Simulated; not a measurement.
# N6B2Sc2, PBE: a self-consistent calculation at fixed positions

Program: an electronic-structure code (development build), plane waves with its own PAW datasets. The cell is a known structure type with other elements put in, then strained and with its atoms displaced. It was generated, and needn't be a real material.

## Input

Lengths are in Å, energies in eV and positions fractional. Keys for the starting density, mixing and convergence are left out.

```yaml
crystal:
  lattice:
    - [4.62336, 0.10135, -0.052133]
    - [-2.223908, 4.160087, 0.017869]
    - [-2.338281, 1.34277, 5.035055]
  atoms:
    - { symbol: "N", position: [0.95179, 0.739666, 0.755] }
    - { symbol: "N", position: [0.276537, 0.498745, 0.750967] }
    - { symbol: "N", position: [0.553721, 0.037113, 0.758169] }
    - { symbol: "N", position: [0.034757, 0.23496, 0.254426] }
    - { symbol: "N", position: [0.737838, 0.52946, 0.273837] }
    - { symbol: "N", position: [0.458955, 0.953966, 0.260249] }
    - { symbol: B, position: [0.24987, 0.736159, 0.776216] }
    - { symbol: B, position: [0.760732, 0.261546, 0.245121] }
    - { symbol: Sc, position: [0.00369, 0.979284, 0.009716] }
    - { symbol: Sc, position: [0.515882, 0.497673, 0.51078] }
kpoints:
  mp_grid: { grid: [5, 5, 4], shift: [0.0, 0.0, 0.0] }
magnetization:
  spin_polarized: false
scf:
  occupations: { method: fermi_dirac }
  lower_state_search: "off"
hamiltonian:
  pseudopotentials: { kind: paw }
  xc: pbe
basis:
  ecutwfc: 420
```

## Result

- Free energy: -6885.7567 eV per cell, -688.5757 eV per atom (its zero depends on the PAW datasets)
- Energy extrapolated to zero smearing: -6885.6415 eV per cell
- Valence electrons: 58
- k-points at the start of the run: 51
- Spin: not polarised

Electrons near each atom are the smooth valence density's integral over a sphere (radii in Å: N 1.02, B 1.15, Sc 1.40). The spheres may overlap, only waves up to 11 Å⁻¹ are summed, and the values aren't ionic charges.

| Atom | Electrons |
|---|---|
| N 1 | 5.10 |
| N 2 | 5.10 |
| N 3 | 4.90 |
| N 4 | 5.06 |
| N 5 | 5.04 |
| N 6 | 4.89 |
| B 7 | 5.45 |
| B 8 | 5.02 |
| Sc 9 | 10.24 |
| Sc 10 | 10.45 |

Long-wave Fourier components of the smooth valence density, as its integral over the cell times exp(-iG·r), in electrons:

| h k l | d, Å | Re | Im |
|---|---|---|---|
| 0 0 1 | 5.011 | -0.30 | 0.08 |
| 0 1 0 | 4.056 | -0.50 | 1.89 |
| 1 0 0 | 3.956 | -0.71 | 1.28 |
| 1 -1 -1 | 3.863 | 0.01 | 0.68 |
| 0 1 1 | 3.667 | 6.80 | -0.35 |
| 1 0 -1 | 3.649 | 8.10 | -0.14 |
| 1 -1 0 | 3.491 | 7.16 | -1.31 |
| 0 1 -1 | 2.808 | 18.8 | 2.36 |
| 1 -1 -2 | 2.756 | 16.4 | 0.01 |
| 1 0 1 | 2.749 | 16.8 | -2.32 |
| 0 0 2 | 2.505 | -8.39 | 0.76 |
| 1 0 -2 | 2.455 | 0.93 | 0.32 |
| 1 1 0 | 2.445 | 6.39 | -0.03 |
| 0 1 2 | 2.442 | -0.37 | -0.21 |

This state isn't known to be the ground state.
